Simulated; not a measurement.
# Cs2Gd2Hg2Se6, r2SCAN: a self-consistent calculation at fixed positions

Program: an electronic-structure code (development build), plane waves with its own PAW datasets. The cell matches entry 4313801 of the Crystallography Open Database, at 0.979 times its volume per atom.

## Input

Lengths are in Å, energies in eV and positions fractional. Keys for the starting density, mixing and convergence are left out.

```yaml
crystal:
  lattice:
    - [2.12292651, 7.88197838, 0.0]
    - [2.12292651, -7.88197838, 0.0]
    - [0.0, 0.0, -11.03486902]
  atoms:
    - { symbol: Cs, position: [0.74345, 0.25655, 0.75] }
    - { symbol: Cs, position: [0.25655, 0.74345, 0.25] }
    - { symbol: Gd, position: [0.0, 0.0, 0.0] }
    - { symbol: Gd, position: [0.0, 0.0, 0.5] }
    - { symbol: Hg, position: [0.45395, 0.54605, 0.75] }
    - { symbol: Hg, position: [0.54605, 0.45395, 0.25] }
    - { symbol: Se, position: [0.37718, 0.62282, 0.95603] }
    - { symbol: Se, position: [0.62282, 0.37718, 0.45603] }
    - { symbol: Se, position: [0.62282, 0.37718, 0.04397] }
    - { symbol: Se, position: [0.37718, 0.62282, 0.54397] }
    - { symbol: Se, position: [0.06076, 0.93924, 0.75] }
    - { symbol: Se, position: [0.93924, 0.06076, 0.25] }
kpoints:
  mp_grid: { grid: [5, 5, 2], shift: [0.5, 0.5, 0.0] }
magnetization:
  spin_polarized: false
scf:
  occupations: { method: gaussian, width: 0.0295 }
  lower_state_search: standard
hamiltonian:
  pseudopotentials: { kind: paw }
  xc: r2scan
basis:
  ecutwfc: 500
```

## Result

- Free energy: -90589.0240 eV per cell, -7549.0853 eV per atom (its zero depends on the PAW datasets)
- Energy extrapolated to zero smearing: -90589.0214 eV per cell
- Valence electrons: 190
- k-points at the start of the run: 26 (the crystal's symmetry wasn't imposed)
- Spin: not polarised

Electrons near each atom are the smooth valence density's integral over a sphere (radii in Å: Cs 1.40, Gd 1.40, Hg 1.40, Se 1.40). The spheres may overlap, only waves up to 11 Å⁻¹ are summed, and the values aren't ionic charges.

| Atom | Electrons |
|---|---|
| Cs 1 | 6.71 |
| Cs 2 | 6.71 |
| Gd 3 | 15.75 |
| Gd 4 | 15.75 |
| Hg 5 | 18.71 |
| Hg 6 | 18.71 |
| Se 7 | 15.09 |
| Se 8 | 15.09 |
| Se 9 | 15.09 |
| Se 10 | 15.09 |
| Se 11 | 15.12 |
| Se 12 | 15.12 |

Long-wave Fourier components of the smooth valence density, as its integral over the cell times exp(-iG·r), in electrons:

| h k l | d, Å | Re | Im |
|---|---|---|---|
| 1 -1 0 | 7.882 | 72.0 | 0.00 |
| 1 -1 1 | 6.414 | -14.1 | 0.00 |
| 1 -1 -1 | 6.414 | 14.1 | 0.00 |
| 0 0 2 | 5.517 | 3.05 | 0.00 |
| 1 -1 2 | 4.520 | -7.00 | 0.00 |
| 1 -1 -2 | 4.520 | -7.00 | 0.00 |
| 0 1 0 | 4.100 | -16.8 | 0.00 |
| 1 0 0 | 4.100 | -16.8 | 0.00 |
| 2 -2 0 | 3.941 | -3.17 | 0.00 |
| 0 1 1 | 3.843 | -18.5 | 0.00 |
| 0 1 -1 | 3.843 | 18.5 | 0.00 |
| 1 0 1 | 3.843 | 18.5 | 0.00 |
| 1 0 -1 | 3.843 | -18.5 | 0.00 |
| 2 -2 1 | 3.711 | -3.90 | 0.00 |

This state isn't known to be the ground state.
